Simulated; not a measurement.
# Fe2O2Cl2, PBE +U: a self-consistent calculation at fixed positions

Program: an electronic-structure code (development build), plane waves with its own PAW datasets. The cell is strained, with displaced atoms. It was generated, and needn't be a real material.

## Input

Lengths are in Å, energies in eV and positions fractional. Keys for the starting density, mixing and convergence are left out.

```yaml
crystal:
  lattice:
    - [3.786587, -0.03954, 0.057443]
    - [-0.083825, 8.021827, -0.177877]
    - [0.05055, -0.073836, 3.387882]
  atoms:
    - { symbol: Fe, position: [0.000468, 0.111121, 0.428459], spin: 4, spin_axis: [0.455, -0.02387, 0.89017] }
    - { symbol: Fe, position: [0.575647, 0.901748, 0.979697], spin: 4, spin_axis: [0.43915, 0.015, -0.89829] }
    - { symbol: O, position: [0.998437, 0.926715, 0.015874] }
    - { symbol: O, position: [0.500535, 0.099145, 0.485752] }
    - { symbol: Cl, position: [0.007475, 0.313533, 0.0071] }
    - { symbol: Cl, position: [0.51805, 0.689633, 0.523717] }
kpoints:
  mp_grid: { grid: [5, 3, 5], shift: [0.0, 0.0, 0.0] }
magnetization:
  noncollinear: true
  spin_orbit: false
scf:
  occupations: { method: gaussian, width: 0.2243 }
hamiltonian:
  pseudopotentials: { kind: paw }
  xc: pbe
  hubbard:
    sites: [{ species: Fe, l: d, u_eff: 2.86 }]
    projectors: all-electron-ortho-atomic
total_charge: 2
basis:
  ecutwfc: 420
```

## Result

- Free energy: -12261.0269 eV per cell, -2043.5045 eV per atom (its zero depends on the PAW datasets)
- Energy extrapolated to zero smearing: -12260.9806 eV per cell
- Valence electrons: 56
- k-points at the start of the run: 75
- Spin: spinor wavefunctions
- Total spin moment of the cell: about (0.0, 0.0, 0.2) μB

Electrons near each atom are the smooth valence density's integral over a sphere (radii in Å: Fe 1.40, O 0.95, Cl 1.28). The spheres may overlap, only waves up to 11 Å⁻¹ are summed, and the values aren't ionic charges. The spin moments are the program's own, under a smooth weight round each atom that overlaps its neighbours', so an atom can show some of a neighbour's spin and they needn't add up to the total.

| Atom | Electrons | Spin moment (x, y, z), μB |
|---|---|---|
| Fe 1 | 15.65 | 0.07, -0.08, 3.59 |
| Fe 2 | 15.99 | -0.05, 0.07, -3.39 |
| O 3 | 5.71 | -0.01, 0.01, -0.46 |
| O 4 | 5.53 | 0.01, -0.01, 0.36 |
| Cl 5 | 5.90 | 0.00, 0.00, 0.02 |
| Cl 6 | 5.85 | 0.00, 0.00, 0.06 |

Eigenvalues of the Hubbard occupation matrices (spin and orbital together):

- Fe 1 3d: 0.09 0.15 0.19 0.29 0.33 0.87 0.97 0.99 0.99 0.99
- Fe 2 3d: 0.07 0.21 0.25 0.30 0.35 0.78 0.98 0.99 0.99 1.00

Long-wave Fourier components of the smooth valence density, as its integral over the cell times exp(-iG·r), in electrons:

| h k l | d, Å | Re | Im |
|---|---|---|---|
| 0 1 0 | 8.015 | 28.5 | -1.72 |
| 0 2 0 | 4.007 | 4.39 | -1.15 |
| 1 0 0 | 3.785 | 1.38 | 6.04 |
| 1 -1 0 | 3.449 | 4.59 | 20.6 |
| 1 1 0 | 3.396 | -2.96 | -11.6 |
| 0 0 1 | 3.384 | 1.14 | -4.12 |
| 0 1 -1 | 3.167 | 6.43 | 14.6 |
| 0 1 1 | 3.070 | -3.06 | 7.60 |
| 1 -2 0 | 2.779 | 4.33 | 9.73 |
| 1 2 0 | 2.725 | -4.33 | -6.69 |
| 0 3 0 | 2.672 | -3.54 | 0.96 |
| 0 2 -1 | 2.643 | 8.27 | 30.3 |
| 1 0 1 | 2.561 | -5.70 | -1.88 |
| 0 2 1 | 2.532 | -2.34 | 27.5 |

This state isn't known to be the ground state.
